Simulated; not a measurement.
# Ir6Sn5B2, PBE: a self-consistent calculation at fixed positions

Program: an electronic-structure code (development build), plane waves with its own PAW datasets. The cell is disordered. It was generated, and needn't be a real material.

## Input

Lengths are in Å, energies in eV and positions fractional. Keys for the starting density, mixing and convergence are left out.

```yaml
crystal:
  lattice:
    - [6.794838, -0.357985, 0.016732]
    - [-0.327301, 5.683171, 1.595972]
    - [0.372553, 0.550297, 5.896943]
  atoms:
    - { symbol: Ir, position: [0.910458, 0.321411, 0.917937] }
    - { symbol: Ir, position: [0.013724, 0.997119, 0.683094] }
    - { symbol: Ir, position: [0.874378, 0.899842, 0.305146] }
    - { symbol: Ir, position: [0.553678, 0.314127, 0.146871] }
    - { symbol: Ir, position: [0.08094, 0.644649, 0.09858] }
    - { symbol: Ir, position: [0.36594, 0.916712, 0.514638] }
    - { symbol: Sn, position: [0.244627, 0.110008, 0.991094] }
    - { symbol: Sn, position: [0.462921, 0.735182, 0.174351] }
    - { symbol: Sn, position: [0.601617, 0.545197, 0.611779] }
    - { symbol: Sn, position: [0.196731, 0.459034, 0.545965] }
    - { symbol: Sn, position: [0.636685, 0.069779, 0.757671] }
    - { symbol: B, position: [0.326929, 0.549501, 0.864862] }
    - { symbol: B, position: [0.764976, 0.670685, 0.898845] }
kpoints:
  mp_grid: { grid: [3, 4, 3], shift: [0.5, 0.5, 0.0] }
magnetization:
  spin_polarized: false
scf:
  occupations: { method: fermi_dirac }
  lower_state_search: "off"
hamiltonian:
  pseudopotentials: { kind: paw }
  xc: pbe
basis:
  ecutwfc: 420
```

## Result

- Free energy: -102034.5018 eV per cell, -7848.8078 eV per atom (its zero depends on the PAW datasets)
- Energy extrapolated to zero smearing: -102034.3504 eV per cell
- Valence electrons: 178
- k-points at the start of the run: 18
- Spin: not polarised

Electrons near each atom are the smooth valence density's integral over a sphere (radii in Å: Ir 1.40, Sn 1.40, B 1.15). The spheres may overlap, only waves up to 11 Å⁻¹ are summed, and the values aren't ionic charges.

| Atom | Electrons |
|---|---|
| Ir 1 | 16.09 |
| Ir 2 | 16.02 |
| Ir 3 | 15.79 |
| Ir 4 | 15.96 |
| Ir 5 | 16.03 |
| Ir 6 | 16.05 |
| Sn 7 | 12.60 |
| Sn 8 | 12.69 |
| Sn 9 | 12.63 |
| Sn 10 | 12.62 |
| Sn 11 | 12.57 |
| B 12 | 2.74 |
| B 13 | 2.66 |

Long-wave Fourier components of the smooth valence density, as its integral over the cell times exp(-iG·r), in electrons:

| h k l | d, Å | Re | Im |
|---|---|---|---|
| 1 0 0 | 6.729 | 1.19 | -5.93 |
| 0 0 1 | 5.520 | 8.70 | 4.01 |
| 0 1 0 | 5.478 | 10.4 | 3.34 |
| 0 1 1 | 4.872 | 9.07 | -10.4 |
| 1 -1 0 | 4.562 | -1.85 | 0.00 |
| 1 0 1 | 4.505 | 6.16 | 12.9 |
| 1 0 -1 | 4.064 | 12.8 | -3.66 |
| 1 -1 -1 | 4.000 | -6.03 | -10.1 |
| 1 1 0 | 3.992 | 14.1 | 1.50 |
| 1 1 1 | 3.895 | 15.5 | 0.68 |
| 2 0 0 | 3.365 | 19.6 | -4.08 |
| 0 1 -1 | 3.331 | -26.1 | -22.7 |
| 1 -1 1 | 3.175 | -19.9 | -10.6 |
| 2 -1 0 | 3.058 | 6.81 | 15.7 |

This state isn't known to be the ground state.
